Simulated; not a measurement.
# Ga4EuBaO8, PBE: a self-consistent calculation at fixed positions

Program: an electronic-structure code (development build), plane waves with its own PAW datasets. The cell is a known structure type with other elements put in, at an estimated volume. It was generated, and needn't be a real material.

## Input

Lengths are in Å, energies in eV and positions fractional. Keys for the starting density, mixing and convergence are left out.

```yaml
crystal:
  lattice:
    - [0.0, 0.0, 5.262157]
    - [4.207636, -4.694444, 2.631079]
    - [4.207636, 4.694444, -2.631079]
  atoms:
    - { symbol: Ga, position: [0.6284, 0.1244, 0.4588] }
    - { symbol: Ga, position: [0.294, 0.8756, 0.5412] }
    - { symbol: Ga, position: [0.6284, 0.5412, 0.8756] }
    - { symbol: Ga, position: [0.294, 0.4588, 0.1244] }
    - { symbol: Eu, position: [0.9339, 0.5, 0.5] }
    - { symbol: Ba, position: [0.0, 0.0, 0.0] }
    - { symbol: O, position: [0.2746, 0.1245, 0.4633] }
    - { symbol: O, position: [0.9358, 0.8755, 0.5367] }
    - { symbol: O, position: [0.2746, 0.5367, 0.8755] }
    - { symbol: O, position: [0.9358, 0.4633, 0.1245] }
    - { symbol: O, position: [0.4086, 0.6704, 0.3296] }
    - { symbol: O, position: [0.7494, 0.3296, 0.6704] }
    - { symbol: O, position: [0.581, 0.1872, 0.1872] }
    - { symbol: O, position: [0.581, 0.8128, 0.8128] }
kpoints:
  mp_grid: { grid: [4, 3, 3], shift: [0.5, 0.0, 0.0] }
magnetization:
  spin_polarized: false
scf:
  occupations: { method: fermi_dirac }
  lower_state_search: "off"
hamiltonian:
  pseudopotentials: { kind: paw }
  xc: pbe
basis:
  ecutwfc: 420
```

## Result

- Free energy: -34391.8693 eV per cell, -2456.5621 eV per atom (its zero depends on the PAW datasets)
- Energy extrapolated to zero smearing: -34391.3901 eV per cell
- Valence electrons: 127
- k-points at the start of the run: 12
- Spin: not polarised

Electrons near each atom are the smooth valence density's integral over a sphere (radii in Å: Ga 1.40, Eu 1.40, Ba 1.40, O 0.95). The spheres may overlap, only waves up to 11 Å⁻¹ are summed, and the values aren't ionic charges.

| Atom | Electrons |
|---|---|
| Ga 1 | 13.16 |
| Ga 2 | 13.16 |
| Ga 3 | 13.16 |
| Ga 4 | 13.16 |
| Eu 5 | 14.70 |
| Ba 6 | 7.32 |
| O 7 | 5.72 |
| O 8 | 5.72 |
| O 9 | 5.72 |
| O 10 | 5.72 |
| O 11 | 5.74 |
| O 12 | 5.74 |
| O 13 | 5.67 |
| O 14 | 5.67 |

Long-wave Fourier components of the smooth valence density, as its integral over the cell times exp(-iG·r), in electrons:

| h k l | d, Å | Re | Im |
|---|---|---|---|
| 0 0 1 | 6.266 | -17.0 | 0.00 |
| 0 1 0 | 6.266 | -17.0 | 0.00 |
| 0 1 -1 | 4.694 | -9.22 | 0.00 |
| 1 0 0 | 4.590 | -8.67 | 1.39 |
| 1 1 -1 | 4.590 | -8.67 | 1.39 |
| 1 0 -1 | 4.462 | 6.05 | -2.01 |
| 1 1 0 | 4.462 | 6.05 | -2.01 |
| 0 1 1 | 4.208 | -33.1 | 0.00 |
| 1 0 1 | 3.234 | -15.8 | -2.83 |
| 1 2 -1 | 3.234 | -15.8 | -2.83 |
| 1 -1 0 | 3.234 | -15.8 | -2.83 |
| 1 1 -2 | 3.234 | -15.8 | -2.83 |
| 0 0 2 | 3.133 | 26.5 | 0.00 |
| 0 2 0 | 3.133 | 26.5 | 0.00 |

This state isn't known to be the ground state.
